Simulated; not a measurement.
# As6Ca2, PBE: a self-consistent calculation at fixed positions

Program: an electronic-structure code (development build), plane waves with its own PAW datasets. The cell is a known structure type with other elements put in, at an estimated volume. It was generated, and needn't be a real material.

## Input

Lengths are in Å, energies in eV and positions fractional. Keys for the starting density, mixing and convergence are left out.

```yaml
crystal:
  lattice:
    - [4.656236, 3.688949, 0.0]
    - [4.656236, -3.688949, 0.0]
    - [2.292261, 0.0, -5.28444]
  atoms:
    - { symbol: As, position: [0.0105, 0.0105, 0.6906] }
    - { symbol: As, position: [0.9895, 0.9895, 0.3094] }
    - { symbol: Ca, position: [0.3382, 0.3382, 0.8523] }
    - { symbol: Ca, position: [0.6618, 0.6618, 0.1477] }
    - { symbol: As, position: [0.3964, 0.8844, 0.6795] }
    - { symbol: As, position: [0.1156, 0.6036, 0.3205] }
    - { symbol: As, position: [0.6036, 0.1156, 0.3205] }
    - { symbol: As, position: [0.8844, 0.3964, 0.6795] }
kpoints:
  mp_grid: { grid: [3, 3, 4], shift: [0.0, 0.0, 0.5] }
magnetization:
  spin_polarized: false
scf:
  occupations: { method: fermi_dirac }
  lower_state_search: "off"
hamiltonian:
  pseudopotentials: { kind: paw }
  xc: pbe
basis:
  ecutwfc: 420
```

## Result

- Free energy: -32772.8755 eV per cell, -4096.6094 eV per atom (its zero depends on the PAW datasets)
- Energy extrapolated to zero smearing: -32772.8561 eV per cell
- Valence electrons: 110
- k-points at the start of the run: 12
- Spin: not polarised

Electrons near each atom are the smooth valence density's integral over a sphere (radii in Å: As 1.40, Ca 1.40). The spheres may overlap, only waves up to 11 Å⁻¹ are summed, and the values aren't ionic charges.

| Atom | Electrons |
|---|---|
| As 1 | 14.57 |
| As 2 | 14.57 |
| Ca 3 | 8.39 |
| Ca 4 | 8.39 |
| As 5 | 14.41 |
| As 6 | 14.41 |
| As 7 | 14.41 |
| As 8 | 14.41 |

Long-wave Fourier components of the smooth valence density, as the integral over the cell of the density times exp(-iG·r), in electrons:

| h k l | d, Å | Re | Im |
|---|---|---|---|
| 1 0 0 | 5.584 | 16.4 | 0.00 |
| 0 1 0 | 5.584 | 16.4 | 0.00 |
| 0 0 1 | 5.284 | -22.1 | 0.00 |
| 0 1 1 | 4.461 | -2.79 | 0.00 |
| 1 0 1 | 4.461 | -2.79 | 0.00 |
| 1 1 0 | 4.272 | 8.32 | 0.00 |
| 1 1 1 | 4.250 | 27.0 | 0.00 |
| 1 -1 0 | 3.689 | -9.71 | 0.00 |
| 1 0 -1 | 3.420 | -19.8 | 0.00 |
| 0 1 -1 | 3.420 | -19.8 | 0.00 |
| 1 -1 1 | 3.025 | 16.7 | 0.00 |
| 1 -1 -1 | 3.025 | 16.7 | 0.00 |
| 1 2 1 | 2.833 | 2.30 | 0.00 |
| 2 1 1 | 2.833 | 2.30 | 0.00 |

This state isn't known to be the ground state.
